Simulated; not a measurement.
# Cu6Sn2, PBE: a self-consistent calculation at fixed positions

Program: an electronic-structure code (development build), plane waves with its own PAW datasets. The cell is strained, with displaced atoms. It was generated, and needn't be a real material.

## Input

Lengths are in Å, energies in eV and positions fractional. Keys for the starting density, mixing and convergence are left out.

```yaml
crystal:
  lattice:
    - [5.885898, 0.08579, -0.139896]
    - [0.067507, 4.482838, 0.08719]
    - [-0.120785, 0.095667, 4.757377]
  atoms:
    - { symbol: Cu, position: [0.007156, 0.48864, 0.669055] }
    - { symbol: Cu, position: [0.49656, 0.991609, 0.33292] }
    - { symbol: Sn, position: [0.000739, 0.999709, 0.330185] }
    - { symbol: Sn, position: [0.505313, 0.502814, 0.670892] }
    - { symbol: Cu, position: [0.244361, 0.982338, 0.827429] }
    - { symbol: Cu, position: [0.749186, 0.997512, 0.834743] }
    - { symbol: Cu, position: [0.751998, 0.499963, 0.166699] }
    - { symbol: Cu, position: [0.24104, 0.505552, 0.164045] }
kpoints:
  mp_grid: { grid: [3, 4, 4], shift: [0.5, 0.5, 0.0] }
magnetization:
  spin_polarized: false
scf:
  occupations: { method: fermi_dirac, width: 0.0897 }
  lower_state_search: "off"
hamiltonian:
  pseudopotentials: { kind: paw }
  xc: pbe
basis:
  ecutwfc: 420
```

## Result

- Free energy: -51799.0843 eV per cell, -6474.8855 eV per atom (its zero depends on the PAW datasets)
- Energy extrapolated to zero smearing: -51799.0581 eV per cell
- Valence electrons: 142
- k-points at the start of the run: 24
- Spin: not polarised

Electrons near each atom are the smooth valence density's integral over a sphere (radii in Å: Cu 1.40, Sn 1.40). The spheres may overlap, only waves up to 11 Å⁻¹ are summed, and the values aren't ionic charges.

| Atom | Electrons |
|---|---|
| Cu 1 | 18.40 |
| Cu 2 | 18.37 |
| Sn 3 | 12.28 |
| Sn 4 | 12.27 |
| Cu 5 | 18.45 |
| Cu 6 | 18.43 |
| Cu 7 | 18.43 |
| Cu 8 | 18.44 |

Long-wave Fourier components of the smooth valence density, as its integral over the cell times exp(-iG·r), in electrons:

| h k l | d, Å | Re | Im |
|---|---|---|---|
| 1 0 0 | 5.878 | 1.74 | -0.80 |
| 0 0 1 | 4.750 | 6.52 | 0.51 |
| 0 1 0 | 4.479 | -0.07 | 2.59 |
| 1 0 -1 | 3.788 | 0.40 | -9.39 |
| 1 1 0 | 3.617 | -11.1 | -1.93 |
| 1 0 1 | 3.607 | 1.40 | 11.1 |
| 1 -1 0 | 3.510 | -15.2 | 2.07 |
| 0 1 1 | 3.327 | -0.58 | 12.0 |
| 0 1 -1 | 3.195 | -1.13 | -9.59 |
| 2 0 0 | 2.939 | -12.8 | -3.72 |
| 1 -1 -1 | 2.910 | 6.17 | -0.65 |
| 1 1 1 | 2.881 | 6.92 | 3.68 |
| 1 1 -1 | 2.875 | 7.31 | -0.13 |
| 1 -1 1 | 2.743 | 4.47 | 0.27 |

This state isn't known to be the ground state.
